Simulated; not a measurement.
# KBrO3, r2SCAN with spin-orbit coupling: a self-consistent calculation at fixed positions

Program: an electronic-structure code (development build), plane waves with its own PAW datasets. The cell is strained, with displaced atoms. It was generated, and needn't be a real material.

## Input

Lengths are in Å, energies in eV and positions fractional. Keys for the starting density, mixing and convergence are left out.

```yaml
crystal:
  lattice:
    - [4.284359, 0.043052, 0.04206]
    - [0.341812, 4.383078, 0.083647]
    - [0.343533, 0.36916, 4.470424]
  atoms:
    - { symbol: K, position: [0.993623, 0.005183, 0.990292] }
    - { symbol: Br, position: [0.488209, 0.484443, 0.493984] }
    - { symbol: O, position: [0.571169, 0.573759, 0.121449] }
    - { symbol: O, position: [0.108392, 0.607414, 0.578354] }
    - { symbol: O, position: [0.574814, 0.131507, 0.571901] }
kpoints:
  mp_grid: { grid: [4, 4, 4], shift: [0.0, 0.0, 0.0] }
magnetization:
  noncollinear: true
  spin_orbit: true
scf:
  occupations: { method: fermi_dirac }
hamiltonian:
  pseudopotentials: { kind: paw_fr }
  xc: r2scan
basis:
  ecutwfc: 500
```

## Result

- Free energy: -6032.0064 eV per cell, -1206.4013 eV per atom (its zero depends on the PAW datasets)
- Energy extrapolated to zero smearing: -6032.0064 eV per cell
- Valence electrons: 34
- k-points at the start of the run: 36
- Spin: spinor wavefunctions, with every site's spin moment under 0.01 μB

Electrons near each atom are the smooth valence density's integral over a sphere (radii in Å: K 1.40, Br 1.40, O 0.95). The spheres may overlap, only waves up to 11 Å⁻¹ are summed, and the values aren't ionic charges.

| Atom | Electrons |
|---|---|
| K 1 | 7.83 |
| Br 2 | 8.41 |
| O 3 | 5.71 |
| O 4 | 5.71 |
| O 5 | 5.86 |

Long-wave Fourier components of the smooth valence density, as the integral over the cell of the density times exp(-iG·r), in electrons:

| h k l | d, Å | Re | Im |
|---|---|---|---|
| 0 0 1 | 4.459 | -3.22 | 1.46 |
| 0 1 0 | 4.358 | -2.90 | 1.29 |
| 1 0 0 | 4.255 | -2.89 | 1.38 |
| 0 1 1 | 3.285 | 7.25 | 5.05 |
| 1 0 1 | 3.206 | 7.49 | 5.70 |
| 1 1 0 | 3.173 | 8.64 | 5.70 |
| 0 1 -1 | 2.972 | 3.34 | -0.83 |
| 1 0 -1 | 2.965 | 3.22 | -0.66 |
| 1 -1 0 | 2.930 | 3.08 | -1.15 |
| 1 1 1 | 2.762 | 0.34 | -12.3 |
| 1 -1 -1 | 2.464 | 11.2 | 7.40 |
| 1 1 -1 | 2.439 | 11.2 | -6.63 |
| 1 -1 1 | 2.434 | 12.3 | -4.17 |
| 0 0 2 | 2.230 | 8.89 | -8.70 |

This state isn't known to be the ground state.
